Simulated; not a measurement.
# BFe2O6, r2SCAN: a self-consistent calculation at fixed positions

Program: an electronic-structure code (development build), plane waves with its own PAW datasets. The cell is a crystal's, with a point defect. It was generated, and needn't be a real material.

## Input

Lengths are in Å, energies in eV and positions fractional. Keys for the starting density, mixing and convergence are left out.

```yaml
crystal:
  lattice:
    - [2.364258, 4.012118, 0.053218]
    - [-2.389737, 4.026828, -0.022298]
    - [0.087355, -2.661006, 4.847436]
  atoms:
    - { symbol: B, position: [0.737763, 0.810146, 0.294244] }
    - { symbol: Fe, position: [0.018048, 0.969852, 0.972424] }
    - { symbol: Fe, position: [0.46978, 0.495339, 0.477704] }
    - { symbol: O, position: [0.558159, 0.954309, 0.731038] }
    - { symbol: O, position: [0.271943, 0.567561, 0.777748] }
    - { symbol: O, position: [0.941802, 0.254304, 0.727662] }
    - { symbol: O, position: [0.377502, 0.051464, 0.239672] }
    - { symbol: O, position: [0.75057, 0.456742, 0.25142] }
    - { symbol: O, position: [0.018274, 0.77603, 0.25658] }
kpoints:
  mp_grid: { grid: [5, 5, 4], shift: [0.0, 0.5, 0.5] }
magnetization:
  spin_polarized: false
scf:
  occupations: { method: fermi_dirac }
  lower_state_search: "off"
hamiltonian:
  pseudopotentials: { kind: paw }
  xc: r2scan
basis:
  ecutwfc: 500
```

## Result

- Free energy: -12530.3783 eV per cell, -1392.2643 eV per atom (its zero depends on the PAW datasets)
- Energy extrapolated to zero smearing: -12530.2096 eV per cell
- Valence electrons: 71
- k-points at the start of the run: 50
- Spin: not polarised

Electrons near each atom are the smooth valence density's integral over a sphere (radii in Å: B 1.15, Fe 1.40, O 0.95). The spheres may overlap, only waves up to 11 Å⁻¹ are summed, and the values aren't ionic charges.

| Atom | Electrons |
|---|---|
| B 1 | 4.47 |
| Fe 2 | 16.21 |
| Fe 3 | 15.54 |
| O 4 | 5.39 |
| O 5 | 5.46 |
| O 6 | 5.35 |
| O 7 | 5.78 |
| O 8 | 5.66 |
| O 9 | 5.86 |

Long-wave Fourier components of the smooth valence density, as its integral over the cell times exp(-iG·r), in electrons:

| h k l | d, Å | Re | Im |
|---|---|---|---|
| 0 0 1 | 4.856 | -0.99 | -1.63 |
| 1 0 0 | 3.961 | 0.74 | -2.67 |
| 0 1 0 | 3.925 | 1.16 | 3.97 |
| 1 1 -1 | 3.867 | 2.40 | -3.78 |
| 0 1 -1 | 3.611 | 18.5 | 0.09 |
| 1 1 0 | 3.531 | 20.2 | 1.73 |
| 1 0 -1 | 3.512 | 19.5 | -2.75 |
| 1 0 1 | 2.760 | 23.0 | 0.86 |
| 0 1 1 | 2.692 | 23.0 | 5.03 |
| 1 1 -2 | 2.688 | 26.2 | -3.31 |
| 0 0 2 | 2.428 | -3.77 | 5.77 |
| 0 1 -2 | 2.402 | 1.20 | 2.02 |
| 1 -1 0 | 2.376 | 11.6 | -2.70 |
| 1 1 1 | 2.368 | -0.57 | 1.30 |

This state isn't known to be the ground state.
